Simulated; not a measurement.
# Al4Sr, r2SCAN: a self-consistent calculation at fixed positions

Program: an electronic-structure code (development build), plane waves with its own PAW datasets. The cell is strained, with displaced atoms. It was generated, and needn't be a real material.

## Input

Lengths are in Å, energies in eV and positions fractional. Keys for the starting density, mixing and convergence are left out.

```yaml
crystal:
  lattice:
    - [0.027684, 4.429111, -0.035256]
    - [4.426998, 0.027684, 0.053981]
    - [2.160002, 2.272379, -5.535326]
  atoms:
    - { symbol: Al, position: [0.753729, 0.25939, 0.488444] }
    - { symbol: Al, position: [0.254726, 0.750206, 0.49948] }
    - { symbol: Al, position: [0.400152, 0.406946, 0.211935] }
    - { symbol: Al, position: [0.594229, 0.592878, 0.794264] }
    - { symbol: Sr, position: [0.991721, 0.003204, 0.011523] }
kpoints:
  mp_grid: { grid: [5, 4, 3], shift: [0.5, 0.0, 0.5] }
magnetization:
  spin_polarized: false
scf:
  occupations: { method: fermi_dirac }
  lower_state_search: "off"
hamiltonian:
  pseudopotentials: { kind: paw }
  xc: r2scan
basis:
  ecutwfc: 500
```

## Result

- Free energy: -5717.6658 eV per cell, -1143.5332 eV per atom (its zero depends on the PAW datasets)
- Energy extrapolated to zero smearing: -5717.6454 eV per cell
- Valence electrons: 22
- k-points at the start of the run: 31
- Spin: not polarised

Electrons near each atom are the smooth valence density's integral over a sphere (radii in Å: Al 1.40, Sr 1.40). The spheres may overlap, only waves up to 11 Å⁻¹ are summed, and the values aren't ionic charges.

| Atom | Electrons |
|---|---|
| Al 1 | 2.00 |
| Al 2 | 1.99 |
| Al 3 | 2.28 |
| Al 4 | 2.21 |
| Sr 5 | 8.08 |

Long-wave Fourier components of the smooth valence density, as the integral over the cell of the density times exp(-iG·r), in electrons:

| h k l | d, Å | Re | Im |
|---|---|---|---|
| 0 0 1 | 5.543 | 4.79 | -0.72 |
| 0 1 0 | 4.145 | 4.00 | -0.13 |
| 1 0 1 | 4.136 | 4.38 | -0.12 |
| 1 0 0 | 4.090 | 4.10 | 0.29 |
| 0 1 1 | 4.076 | 4.26 | -0.54 |
| 1 1 1 | 3.151 | 4.85 | -0.17 |
| 1 -1 0 | 3.111 | 4.76 | 0.36 |
| 0 1 -1 | 2.871 | 4.69 | 0.22 |
| 1 0 2 | 2.860 | 4.63 | -0.40 |
| 1 0 -1 | 2.815 | 4.46 | 0.53 |
| 0 1 2 | 2.803 | 4.52 | -0.69 |
| 0 0 2 | 2.772 | 4.09 | -0.53 |
| 1 -1 1 | 2.746 | 4.92 | 0.01 |
| 1 1 0 | 2.746 | 4.97 | 0.11 |

This state isn't known to be the ground state.
